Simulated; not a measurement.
# Hg2Yb2Ca2H4O4, PBE: a self-consistent calculation at fixed positions

Program: an electronic-structure code (development build), plane waves with its own PAW datasets. The cell is a stack of two films. It was generated, and needn't be a real material.

## Input

Lengths are in Å, energies in eV and positions fractional. Keys for the starting density, mixing and convergence are left out.

```yaml
crystal:
  lattice:
    - [4.404915, 0.006188, 0.007541]
    - [-0.005236, -3.7222, 0.002758]
    - [0.024637, -0.010651, 14.394276]
  atoms:
    - { symbol: Hg, position: [0.121246, 0.064302, 0.058748] }
    - { symbol: Hg, position: [0.126541, 0.061793, 0.288409] }
    - { symbol: Yb, position: [0.628557, 0.570107, 0.173425] }
    - { symbol: Yb, position: [0.613857, 0.583073, 0.402307] }
    - { symbol: Ca, position: [0.304905, 0.14559, 0.52288] }
    - { symbol: Ca, position: [0.322259, 0.618547, 0.768861] }
    - { symbol: H, position: [0.754131, 0.631937, 0.609443] }
    - { symbol: H, position: [0.744138, 0.133612, 0.850869] }
    - { symbol: H, position: [0.908427, 0.141431, 0.686345] }
    - { symbol: H, position: [0.896095, 0.657078, 0.933479] }
    - { symbol: O, position: [0.55033, 0.611445, 0.603779] }
    - { symbol: O, position: [0.56402, 0.139534, 0.849747] }
    - { symbol: O, position: [0.094362, 0.139171, 0.688607] }
    - { symbol: O, position: [0.072485, 0.621024, 0.93718] }
kpoints:
  mp_grid: { grid: [4, 5, 2], shift: [0.5, 0.5, 0.0] }
magnetization:
  spin_polarized: false
scf:
  occupations: { method: fermi_dirac }
  lower_state_search: "off"
hamiltonian:
  pseudopotentials: { kind: paw }
  xc: pbe
basis:
  ecutwfc: 420
```

## Result

- Free energy: -61185.4007 eV per cell, -4370.3858 eV per atom (its zero depends on the PAW datasets)
- Energy extrapolated to zero smearing: -61185.2994 eV per cell
- Valence electrons: 136
- k-points at the start of the run: 20
- Spin: not polarised

Electrons near each atom are the smooth valence density's integral over a sphere (radii in Å: Hg 1.40, Yb 1.40, Ca 1.40, H 0.66, O 0.95). The spheres may overlap, only waves up to 11 Å⁻¹ are summed, and the values aren't ionic charges.

| Atom | Electrons |
|---|---|
| Hg 1 | 18.49 |
| Hg 2 | 18.60 |
| Yb 3 | 21.97 |
| Yb 4 | 22.10 |
| Ca 5 | 8.54 |
| Ca 6 | 8.42 |
| H 7 | 1.24 |
| H 8 | 1.65 |
| H 9 | 1.55 |
| H 10 | 1.66 |
| O 11 | 5.87 |
| O 12 | 5.97 |
| O 13 | 5.98 |
| O 14 | 5.92 |

Long-wave Fourier components of the smooth valence density, as its integral over the cell times exp(-iG·r), in electrons:

| h k l | d, Å | Re | Im |
|---|---|---|---|
| 0 0 1 | 14.394 | -0.78 | -30.5 |
| 0 0 2 | 7.197 | -8.50 | -1.27 |
| 0 0 3 | 4.798 | -1.43 | -12.1 |
| 1 0 0 | 4.405 | -11.1 | -8.14 |
| 1 0 1 | 4.216 | 31.5 | -4.83 |
| 1 0 -1 | 4.208 | 7.91 | -8.05 |
| 1 0 2 | 3.763 | -1.24 | -6.46 |
| 1 0 -2 | 3.751 | 6.08 | 3.14 |
| 0 1 0 | 3.722 | -7.23 | 3.74 |
| 0 1 1 | 3.605 | 15.2 | 1.59 |
| 0 1 -1 | 3.602 | 5.37 | -6.32 |
| 0 0 4 | 3.599 | -9.36 | 1.47 |
| 0 1 2 | 3.308 | -1.35 | -5.31 |
| 0 1 -2 | 3.304 | 6.43 | 2.41 |

This state isn't known to be the ground state.
